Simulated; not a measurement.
# TmO2Rb, r2SCAN: a self-consistent calculation at fixed positions

Program: an electronic-structure code (development build), plane waves with its own PAW datasets. The cell is a known structure type with other elements put in, at an estimated volume. It was generated, and needn't be a real material.

## Input

Lengths are in Å, energies in eV and positions fractional. Keys for the starting density, mixing and convergence are left out.

```yaml
crystal:
  lattice:
    - [3.455741, 0.0, 0.0]
    - [-1.72787, 2.992761, 0.0]
    - [0.0, -1.995171, 6.45871]
  atoms:
    - { symbol: Tm, position: [0.5, 0.0, 0.5] }
    - { symbol: O, position: [0.223, 0.446, 0.669] }
    - { symbol: O, position: [0.777, 0.554, 0.331] }
    - { symbol: Rb, position: [0.0, 0.0, 0.0] }
kpoints:
  mp_grid: { grid: [6, 6, 3], shift: [0.0, 0.5, 0.5] }
magnetization:
  spin_polarized: false
scf:
  occupations: { method: fermi_dirac, width: 0.0168 }
  lower_state_search: standard
hamiltonian:
  pseudopotentials: { kind: paw }
  xc: r2scan
basis:
  ecutwfc: 500
```

## Result

- Free energy: -17342.3248 eV per cell, -4335.5812 eV per atom (its zero depends on the PAW datasets)
- Energy extrapolated to zero smearing: -17342.3207 eV per cell
- Valence electrons: 44
- k-points at the start of the run: 33
- Spin: not polarised

Electrons near each atom are the smooth valence density's integral over a sphere (radii in Å: Tm 1.40, O 0.95, Rb 1.40). The spheres may overlap, only waves up to 11 Å⁻¹ are summed, and the values aren't ionic charges.

| Atom | Electrons |
|---|---|
| Tm 1 | 20.98 |
| O 2 | 5.69 |
| O 3 | 5.69 |
| Rb 4 | 7.51 |

Long-wave Fourier components of the smooth valence density, as its integral over the cell times exp(-iG·r), in electrons:

| h k l | d, Å | Re | Im |
|---|---|---|---|
| 0 0 1 | 6.459 | -19.1 | 0.00 |
| 0 0 2 | 3.229 | 15.8 | 0.00 |
| 0 1 -1 | 2.958 | -9.90 | 0.00 |
| 1 0 0 | 2.958 | -9.90 | 0.00 |
| 1 -1 0 | 2.958 | -9.90 | 0.00 |
| 1 0 -1 | 2.859 | 10.8 | 0.00 |
| 0 1 0 | 2.859 | 10.8 | 0.00 |
| 1 -1 1 | 2.859 | 10.8 | 0.00 |
| 1 0 1 | 2.546 | 23.8 | 0.00 |
| 1 -1 -1 | 2.546 | 23.8 | 0.00 |
| 0 1 -2 | 2.546 | 23.8 | 0.00 |
| 0 1 1 | 2.369 | -5.02 | 0.00 |
| 1 0 -2 | 2.369 | -5.02 | 0.00 |
| 1 -1 2 | 2.369 | -5.02 | 0.00 |

This state isn't known to be the ground state.
